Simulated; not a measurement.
# TiTe, PBE: a self-consistent calculation at fixed positions

Program: an electronic-structure code (development build), plane waves with its own PAW datasets. The cell is a crystal's, with a point defect. It was generated, and needn't be a real material.

## Input

Lengths are in Å, energies in eV and positions fractional. Keys for the starting density, mixing and convergence are left out.

```yaml
crystal:
  lattice:
    - [3.775675, -0.000334, 0.000113]
    - [-1.888127, 3.269667, 5.2e-05]
    - [0.000196, 0.000218, 6.5414]
  atoms:
    - { symbol: Ti, position: [0.986993, 0.036778, 0.017419] }
    - { symbol: Te, position: [0.698728, 0.359708, 0.752144] }
kpoints:
  mp_grid: { grid: [6, 6, 3], shift: [0.0, 0.0, 0.0] }
magnetization:
  spin_polarized: false
scf:
  occupations: { method: gaussian, width: 0.0903 }
  lower_state_search: "off"
hamiltonian:
  pseudopotentials: { kind: paw }
  xc: pbe
basis:
  ecutwfc: 420
```

## Result

- Free energy: -9478.7227 eV per cell, -4739.3613 eV per atom (its zero depends on the PAW datasets)
- Energy extrapolated to zero smearing: -9478.7108 eV per cell
- Valence electrons: 28
- k-points at the start of the run: 56
- Spin: not polarised

Electrons near each atom are the smooth valence density's integral over a sphere (radii in Å: Ti 1.40, Te 1.40). The spheres may overlap, only waves up to 11 Å⁻¹ are summed, and the values aren't ionic charges.

| Atom | Electrons |
|---|---|
| Ti 1 | 10.57 |
| Te 2 | 14.13 |

Long-wave Fourier components of the smooth valence density, as its integral over the cell times exp(-iG·r), in electrons:

| h k l | d, Å | Re | Im |
|---|---|---|---|
| 0 0 1 | 6.541 | 10.7 | 13.0 |
| 0 0 2 | 3.271 | -2.33 | -1.16 |
| 1 -1 0 | 3.270 | 1.89 | -6.15 |
| 0 1 0 | 3.269 | 1.01 | -9.49 |
| 1 0 0 | 3.269 | 4.41 | 10.2 |
| 1 -1 1 | 2.925 | 14.6 | -3.38 |
| 1 -1 -1 | 2.925 | -1.39 | 7.56 |
| 1 0 1 | 2.925 | -1.70 | -2.84 |
| 0 1 1 | 2.925 | 13.7 | -8.15 |
| 0 1 -1 | 2.925 | -0.19 | 4.75 |
| 1 0 -1 | 2.924 | 15.7 | 4.22 |
| 1 -1 2 | 2.312 | 9.72 | 6.50 |
| 1 -1 -2 | 2.312 | 8.64 | 9.10 |
| 1 0 2 | 2.312 | 7.76 | -7.59 |

This state isn't known to be the ground state.
